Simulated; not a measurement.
# Au4Na2, PBE: a self-consistent calculation at fixed positions

Program: an electronic-structure code (development build), plane waves with its own PAW datasets. The cell is a known structure type with other elements put in, then strained and with its atoms displaced. It was generated, and needn't be a real material.

## Input

Lengths are in Å, energies in eV and positions fractional. Keys for the starting density, mixing and convergence are left out.

```yaml
crystal:
  lattice:
    - [0.023471, 4.107701, 4.104206]
    - [3.858661, 0.03767, 4.090007]
    - [3.846052, 4.080894, 0.050279]
  atoms:
    - { symbol: Au, position: [0.603123, 0.638543, 0.612392] }
    - { symbol: Au, position: [0.132853, 0.594217, 0.642891] }
    - { symbol: Au, position: [0.632015, 0.618492, 0.125297] }
    - { symbol: Au, position: [0.61828, 0.157898, 0.605898] }
    - { symbol: Na, position: [0.994825, 0.985978, 0.006747] }
    - { symbol: Na, position: [0.252247, 0.258813, 0.243441] }
kpoints:
  mp_grid: { grid: [4, 4, 4], shift: [0.5, 0.0, 0.0] }
magnetization:
  spin_polarized: false
scf:
  occupations: { method: fermi_dirac }
  lower_state_search: "off"
hamiltonian:
  pseudopotentials: { kind: paw }
  xc: pbe
basis:
  ecutwfc: 420
```

## Result

- Free energy: -55571.9630 eV per cell, -9261.9938 eV per atom (its zero depends on the PAW datasets)
- Energy extrapolated to zero smearing: -55571.9430 eV per cell
- Valence electrons: 94
- k-points at the start of the run: 32
- Spin: not polarised

Electrons near each atom are the smooth valence density's integral over a sphere (radii in Å: Au 1.40, Na 1.40). The spheres may overlap, only waves up to 11 Å⁻¹ are summed, and the values aren't ionic charges.

| Atom | Electrons |
|---|---|
| Au 1 | 17.85 |
| Au 2 | 17.88 |
| Au 3 | 17.86 |
| Au 4 | 17.89 |
| Na 5 | 8.25 |
| Na 6 | 8.26 |

Long-wave Fourier components of the smooth valence density, as its integral over the cell times exp(-iG·r), in electrons:

| h k l | d, Å | Re | Im |
|---|---|---|---|
| 1 1 1 | 4.651 | -15.6 | -12.0 |
| 1 0 0 | 4.613 | -16.0 | 12.2 |
| 0 1 0 | 4.595 | -18.3 | 10.9 |
| 0 0 1 | 4.575 | -14.4 | 12.5 |
| 1 0 1 | 4.075 | 8.45 | 0.06 |
| 1 1 0 | 4.072 | 0.94 | 1.08 |
| 0 1 1 | 3.841 | 1.69 | 0.40 |
| 2 1 1 | 2.903 | 13.4 | -2.96 |
| 0 1 -1 | 2.858 | 12.8 | 4.88 |
| 1 2 1 | 2.807 | 12.8 | 5.60 |
| 1 1 2 | 2.799 | 13.0 | -1.97 |
| 1 -1 0 | 2.791 | 13.2 | 1.32 |
| 1 0 -1 | 2.781 | 12.7 | -0.32 |
| 2 2 1 | 2.459 | 19.5 | -16.9 |

This state isn't known to be the ground state.
